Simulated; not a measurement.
# BiKF6Rb2, r2SCAN: a self-consistent calculation at fixed positions

Program: an electronic-structure code (development build), plane waves with its own PAW datasets. The cell is a known structure type with other elements put in, then strained and with its atoms displaced. It was generated, and needn't be a real material.

## Input

Lengths are in Å, energies in eV and positions fractional. Keys for the starting density, mixing and convergence are left out.

```yaml
crystal:
  lattice:
    - [-0.005174, 4.596769, 4.62676]
    - [4.675257, -0.022947, 4.644532]
    - [4.689658, 4.628943, -0.037348]
  atoms:
    - { symbol: Bi, position: [0.997571, 0.986764, 0.009063] }
    - { symbol: K, position: [0.494229, 0.493827, 0.497234] }
    - { symbol: F, position: [0.799249, 0.238454, 0.24191] }
    - { symbol: F, position: [0.245703, 0.802426, 0.226817] }
    - { symbol: F, position: [0.2735, 0.731319, 0.775095] }
    - { symbol: F, position: [0.751705, 0.211747, 0.794492] }
    - { symbol: F, position: [0.204072, 0.239187, 0.776473] }
    - { symbol: F, position: [0.752385, 0.788134, 0.224445] }
    - { symbol: Rb, position: [0.287732, 0.23764, 0.233782] }
    - { symbol: Rb, position: [0.767095, 0.726998, 0.77974] }
kpoints:
  mp_grid: { grid: [4, 4, 4], shift: [0.5, 0.0, 0.5] }
magnetization:
  spin_polarized: false
scf:
  occupations: { method: fermi_dirac }
  lower_state_search: "off"
hamiltonian:
  pseudopotentials: { kind: paw }
  xc: r2scan
basis:
  ecutwfc: 500
```

## Result

- Free energy: -25378.1476 eV per cell, -2537.8148 eV per atom (its zero depends on the PAW datasets)
- Energy extrapolated to zero smearing: -25378.1476 eV per cell
- Valence electrons: 84
- k-points at the start of the run: 32
- Spin: not polarised

Electrons near each atom are the smooth valence density's integral over a sphere (radii in Å: Bi 1.40, K 1.40, F 0.96, Rb 1.40). The spheres may overlap, only waves up to 11 Å⁻¹ are summed, and the values aren't ionic charges.

| Atom | Electrons |
|---|---|
| Bi 1 | 12.84 |
| K 2 | 7.95 |
| F 3 | 6.72 |
| F 4 | 6.74 |
| F 5 | 6.71 |
| F 6 | 6.75 |
| F 7 | 6.75 |
| F 8 | 6.77 |
| Rb 9 | 7.43 |
| Rb 10 | 7.43 |

Long-wave Fourier components of the smooth valence density, as its integral over the cell times exp(-iG·r), in electrons:

| h k l | d, Å | Re | Im |
|---|---|---|---|
| 0 0 1 | 5.407 | 12.7 | -1.12 |
| 0 1 0 | 5.385 | 9.40 | 0.26 |
| 1 0 0 | 5.357 | 6.81 | 0.05 |
| 1 1 1 | 5.349 | 4.94 | 0.03 |
| 0 1 1 | 4.685 | 18.2 | -3.33 |
| 1 1 0 | 4.654 | 18.3 | -0.51 |
| 1 0 1 | 4.624 | 18.3 | 1.37 |
| 1 0 -1 | 3.309 | 12.3 | 0.84 |
| 0 1 -1 | 3.300 | 13.3 | 5.17 |
| 1 2 1 | 3.295 | 11.4 | 1.76 |
| 1 1 2 | 3.294 | 12.1 | 4.41 |
| 1 -1 0 | 3.288 | 12.2 | 2.48 |
| 2 1 1 | 3.261 | 10.9 | -6.98 |
| 0 1 2 | 2.828 | 2.01 | -1.03 |

This state isn't known to be the ground state.
